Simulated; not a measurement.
# Fe2Rb2S4, r2SCAN +U: a self-consistent calculation at fixed positions

Program: an electronic-structure code (development build), plane waves with its own PAW datasets. The cell is a known structure type with other elements put in, at an estimated volume. It was generated, and needn't be a real material.

## Input

Lengths are in Å, energies in eV and positions fractional. Keys for the starting density, mixing and convergence are left out.

```yaml
crystal:
  lattice:
    - [3.60630106, 5.75409595, 0.0]
    - [3.60630106, -5.75409595, 0.0]
    - [2.16349539, 0.0, -5.04782362]
  atoms:
    - { symbol: Fe, position: [0.99668, 0.00332, 0.75] }
    - { symbol: Fe, position: [0.00332, 0.99668, 0.25] }
    - { symbol: Rb, position: [0.3572, 0.6428, 0.75] }
    - { symbol: Rb, position: [0.6428, 0.3572, 0.25] }
    - { symbol: S, position: [0.3058, 0.0862, 0.8932] }
    - { symbol: S, position: [0.9138, 0.6942, 0.6068] }
    - { symbol: S, position: [0.6942, 0.9138, 0.1068] }
    - { symbol: S, position: [0.0862, 0.3058, 0.3932] }
kpoints:
  mp_grid: { grid: [3, 3, 4], shift: [0.5, 0.5, 0.5] }
magnetization:
  spin_polarized: true
scf:
  occupations: { method: fermi_dirac }
hamiltonian:
  pseudopotentials: { kind: paw }
  xc: r2scan
  hubbard: { projectors: atomic, sites: [{ species: Fe, l: d, u_eff: 4.42 }] }
basis:
  ecutwfc: 500
```

## Result

- Free energy: -19154.6137 eV per cell, -2394.3267 eV per atom (its zero depends on the PAW datasets)
- Energy extrapolated to zero smearing: -19154.6135 eV per cell
- Valence electrons: 74
- k-points at the start of the run: 18 (the crystal's symmetry wasn't imposed)
- Spin: collinear
- Total spin moment of the cell: about 0.0 μB

Electrons near each atom are the smooth valence density's integral over a sphere (radii in Å: Fe 1.40, Rb 1.40, S 1.32). The spheres may overlap, only waves up to 11 Å⁻¹ are summed, and the values aren't ionic charges. The spin moments are the program's own, from other spheres that don't overlap.

| Atom | Electrons | Spin moment, μB |
|---|---|---|
| Fe 1 | 15.61 | 3.59 |
| Fe 2 | 15.61 | -3.59 |
| Rb 3 | 7.46 | 0.00 |
| Rb 4 | 7.46 | 0.00 |
| S 5 | 5.40 | 0.01 |
| S 6 | 5.40 | 0.01 |
| S 7 | 5.40 | -0.01 |
| S 8 | 5.40 | -0.01 |

Long-wave Fourier components of the smooth valence density, as its integral over the cell times exp(-iG·r), in electrons:

| h k l | d, Å | Re | Im |
|---|---|---|---|
| 1 -1 0 | 5.754 | 29.1 | 0.00 |
| 0 1 0 | 5.744 | 24.8 | 0.00 |
| 1 0 0 | 5.744 | 24.8 | 0.00 |
| 0 1 1 | 4.662 | -3.19 | 0.00 |
| 1 0 1 | 4.662 | 3.19 | 0.00 |
| 1 -1 1 | 3.795 | -2.47 | 0.00 |
| 1 -1 -1 | 3.795 | 2.47 | 0.00 |
| 1 -2 0 | 3.320 | 30.0 | 0.00 |
| 2 -1 0 | 3.320 | 30.0 | 0.00 |
| 1 1 0 | 3.315 | 23.5 | 0.00 |
| 0 1 -1 | 3.277 | 14.2 | 0.00 |
| 1 0 -1 | 3.277 | -14.2 | 0.00 |
| 1 -2 -1 | 3.066 | 2.83 | 0.00 |
| 2 -1 1 | 3.066 | -2.83 | 0.00 |

This state isn't known to be the ground state.
